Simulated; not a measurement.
# Ge2Cl6Rb2, r2SCAN: a self-consistent calculation at fixed positions

Program: an electronic-structure code (development build), plane waves with its own PAW datasets. The cell matches entry 7221358 of the Crystallography Open Database, at 1.013 times its volume per atom.

## Input

Lengths are in Å, energies in eV and positions fractional. Keys for the starting density, mixing and convergence are left out.

```yaml
crystal:
  lattice:
    - [8.022686, 0.0, 0.0]
    - [0.0, 6.97114, 0.0]
    - [-1.638836, 0.0, 5.589898]
  atoms:
    - { symbol: Ge, position: [0.1205, 0.25, 0.0738] }
    - { symbol: Ge, position: [0.8795, 0.75, 0.9262] }
    - { symbol: Cl, position: [0.1256, 0.25, 0.6761] }
    - { symbol: Cl, position: [0.8744, 0.75, 0.3239] }
    - { symbol: Cl, position: [0.3233, 0.0062, 0.1878] }
    - { symbol: Cl, position: [0.6767, 0.5062, 0.8122] }
    - { symbol: Cl, position: [0.6767, 0.9938, 0.8122] }
    - { symbol: Cl, position: [0.3233, 0.4938, 0.1878] }
    - { symbol: Rb, position: [0.7057, 0.25, 0.3257] }
    - { symbol: Rb, position: [0.2943, 0.75, 0.6743] }
kpoints:
  mp_grid: { grid: [3, 3, 3], shift: [0.5, 0.5, 0.0] }
magnetization:
  spin_polarized: false
scf:
  occupations: { method: cold, width: 0.0549 }
  lower_state_search: "off"
hamiltonian:
  pseudopotentials: { kind: paw }
  xc: r2scan
basis:
  ecutwfc: 500
```

## Result

- Free energy: -21678.0352 eV per cell, -2167.8035 eV per atom (its zero depends on the PAW datasets)
- Energy extrapolated to zero smearing: -21678.0352 eV per cell
- Valence electrons: 88
- k-points at the start of the run: 10
- Spin: not polarised

Electrons near each atom are the smooth valence density's integral over a sphere (radii in Å: Ge 1.40, Cl 1.28, Rb 1.40). The spheres may overlap, only waves up to 11 Å⁻¹ are summed, and the values aren't ionic charges.

| Atom | Electrons |
|---|---|
| Ge 1 | 12.75 |
| Ge 2 | 12.75 |
| Cl 3 | 6.23 |
| Cl 4 | 6.23 |
| Cl 5 | 6.24 |
| Cl 6 | 6.24 |
| Cl 7 | 6.24 |
| Cl 8 | 6.24 |
| Rb 9 | 7.44 |
| Rb 10 | 7.44 |

Long-wave Fourier components of the smooth valence density, as its integral over the cell times exp(-iG·r), in electrons:

| h k l | d, Å | Re | Im |
|---|---|---|---|
| 1 0 0 | 7.699 | 12.2 | 0.00 |
| 0 0 1 | 5.590 | 19.1 | 0.00 |
| 1 0 -1 | 5.285 | 17.3 | 0.00 |
| 1 1 0 | 5.167 | -12.3 | 0.00 |
| 1 -1 0 | 5.167 | 12.3 | 0.00 |
| 0 1 1 | 4.361 | -12.3 | 0.00 |
| 0 1 -1 | 4.361 | 12.3 | 0.00 |
| 1 1 -1 | 4.212 | -18.0 | 0.00 |
| 1 -1 -1 | 4.212 | 18.0 | 0.00 |
| 1 0 1 | 4.018 | 2.38 | 0.00 |
| 2 0 0 | 3.849 | -19.1 | 0.00 |
| 2 0 -1 | 3.692 | -5.67 | 0.00 |
| 0 2 0 | 3.486 | -22.1 | 0.00 |
| 1 1 1 | 3.481 | -13.1 | 0.00 |

This state isn't known to be the ground state.
